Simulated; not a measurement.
# Sn4Ce4Pd4, PBE: a self-consistent calculation at fixed positions

Program: an electronic-structure code (development build), plane waves with its own PAW datasets. The cell is a known structure type with other elements put in, then strained and with its atoms displaced. It was generated, and needn't be a real material.

## Input

Lengths are in Å, energies in eV and positions fractional. Keys for the starting density, mixing and convergence are left out.

```yaml
crystal:
  lattice:
    - [7.351779, -0.118612, 0.061664]
    - [-0.127399, 7.863082, 0.007877]
    - [0.038242, 0.004548, 4.633413]
  atoms:
    - { symbol: Sn, position: [0.821584, 0.911984, 0.764605] }
    - { symbol: Sn, position: [0.177587, 0.097082, 0.253937] }
    - { symbol: Sn, position: [0.677352, 0.405106, 0.231395] }
    - { symbol: Sn, position: [0.318084, 0.586114, 0.765717] }
    - { symbol: Ce, position: [0.469894, 0.202859, 0.745751] }
    - { symbol: Ce, position: [0.510672, 0.814329, 0.258677] }
    - { symbol: Ce, position: [0.031264, 0.712657, 0.259922] }
    - { symbol: Ce, position: [0.994511, 0.301976, 0.749355] }
    - { symbol: Pd, position: [0.701555, 0.584753, 0.76123] }
    - { symbol: Pd, position: [0.304048, 0.419826, 0.248149] }
    - { symbol: Pd, position: [0.792956, 0.090842, 0.255847] }
    - { symbol: Pd, position: [0.222132, 0.908217, 0.765989] }
kpoints:
  mp_grid: { grid: [3, 3, 4], shift: [0.5, 0.5, 0.0] }
magnetization:
  spin_polarized: false
scf:
  occupations: { method: fermi_dirac }
  lower_state_search: "off"
hamiltonian:
  pseudopotentials: { kind: paw }
  xc: pbe
basis:
  ecutwfc: 420
```

## Result

- Free energy: -78300.1677 eV per cell, -6525.0140 eV per atom (its zero depends on the PAW datasets)
- Energy extrapolated to zero smearing: -78299.7708 eV per cell
- Valence electrons: 176
- k-points at the start of the run: 19
- Spin: not polarised

Electrons near each atom are the smooth valence density's integral over a sphere (radii in Å: Sn 1.40, Ce 1.40, Pd 1.40). The spheres may overlap, only waves up to 11 Å⁻¹ are summed, and the values aren't ionic charges.

| Atom | Electrons |
|---|---|
| Sn 1 | 12.45 |
| Sn 2 | 12.51 |
| Sn 3 | 12.48 |
| Sn 4 | 12.54 |
| Ce 5 | 9.38 |
| Ce 6 | 9.34 |
| Ce 7 | 9.35 |
| Ce 8 | 9.35 |
| Pd 9 | 17.38 |
| Pd 10 | 17.48 |
| Pd 11 | 17.43 |
| Pd 12 | 17.44 |

Long-wave Fourier components of the smooth valence density, as its integral over the cell times exp(-iG·r), in electrons:

| h k l | d, Å | Re | Im |
|---|---|---|---|
| 0 1 0 | 7.860 | 0.20 | -0.82 |
| 1 0 0 | 7.348 | -2.97 | -3.09 |
| 1 -1 0 | 5.457 | 19.1 | 0.92 |
| 1 1 0 | 5.283 | 22.0 | 0.41 |
| 0 0 1 | 4.633 | 4.11 | -0.08 |
| 0 1 1 | 3.995 | -26.9 | 0.20 |
| 0 1 -1 | 3.987 | 23.8 | 2.62 |
| 1 0 1 | 3.949 | 0.07 | -0.21 |
| 0 2 0 | 3.930 | 20.5 | 1.80 |
| 1 0 -1 | 3.890 | -1.60 | 0.62 |
| 2 0 0 | 3.674 | -45.9 | 2.14 |
| 1 -1 1 | 3.550 | 15.6 | -1.31 |
| 1 -1 -1 | 3.513 | -13.6 | -1.91 |
| 1 -2 0 | 3.513 | -15.4 | 3.00 |

This state isn't known to be the ground state.
